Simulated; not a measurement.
# La2Co2O3Se2, PBE: a self-consistent calculation at fixed positions

Program: an electronic-structure code (development build), plane waves with its own PAW datasets. The cell is strained, with displaced atoms. It was generated, and needn't be a real material.

## Input

Lengths are in Å, energies in eV and positions fractional. Keys for the starting density, mixing and convergence are left out.

```yaml
crystal:
  lattice:
    - [0.003204, 4.097188, 0.000217]
    - [4.096015, 0.003204, -0.001963]
    - [2.054053, 2.049704, -9.285362]
  atoms:
    - { symbol: La, position: [0.675029, 0.686473, 0.631114] }
    - { symbol: La, position: [0.322612, 0.349689, 0.35775] }
    - { symbol: Co, position: [0.979543, 0.476099, 0.009378] }
    - { symbol: Co, position: [0.489988, 0.034163, 0.994171] }
    - { symbol: O, position: [0.260588, 0.724793, 0.508458] }
    - { symbol: O, position: [0.741677, 0.253745, 0.509783] }
    - { symbol: O, position: [0.478677, 0.510568, 0.997705] }
    - { symbol: Se, position: [0.09887, 0.072382, 0.81135] }
    - { symbol: Se, position: [0.891494, 0.889345, 0.191497] }
kpoints:
  mp_grid: { grid: [5, 5, 2], shift: [0.5, 0.5, 0.5] }
magnetization:
  spin_polarized: false
scf:
  occupations: { method: fermi_dirac }
  lower_state_search: "off"
hamiltonian:
  pseudopotentials: { kind: paw }
  xc: pbe
basis:
  ecutwfc: 420
```

## Result

- Free energy: -35401.0733 eV per cell, -3933.4526 eV per atom (its zero depends on the PAW datasets)
- Energy extrapolated to zero smearing: -35400.9179 eV per cell
- Valence electrons: 106
- k-points at the start of the run: 25
- Spin: not polarised

Electrons near each atom are the smooth valence density's integral over a sphere (radii in Å: La 1.40, Co 1.39, O 0.95, Se 1.40). The spheres may overlap, only waves up to 11 Å⁻¹ are summed, and the values aren't ionic charges.

| Atom | Electrons |
|---|---|
| La 1 | 8.30 |
| La 2 | 8.19 |
| Co 3 | 16.46 |
| Co 4 | 16.48 |
| O 5 | 5.70 |
| O 6 | 5.69 |
| O 7 | 5.58 |
| Se 8 | 14.99 |
| Se 9 | 15.05 |

Long-wave Fourier components of the smooth valence density, as its integral over the cell times exp(-iG·r), in electrons:

| h k l | d, Å | Re | Im |
|---|---|---|---|
| 0 0 1 | 9.284 | 25.4 | -0.12 |
| 0 0 2 | 4.642 | 23.9 | -1.57 |
| 1 0 0 | 4.001 | 9.12 | 0.86 |
| 1 0 1 | 4.001 | 12.8 | -0.97 |
| 0 1 1 | 4.001 | 12.3 | -0.94 |
| 0 1 0 | 3.999 | 9.17 | -1.60 |
| 0 1 2 | 3.417 | -2.34 | -3.07 |
| 1 0 -1 | 3.417 | -1.21 | 1.08 |
| 1 0 2 | 3.416 | 0.33 | -1.71 |
| 0 1 -1 | 3.414 | 0.86 | -7.63 |
| 0 0 3 | 3.095 | 7.48 | 2.28 |
| 1 1 1 | 2.899 | -0.35 | 1.51 |
| 1 -1 0 | 2.894 | -0.14 | -2.57 |
| 1 1 2 | 2.768 | -8.16 | 0.24 |

This state isn't known to be the ground state.
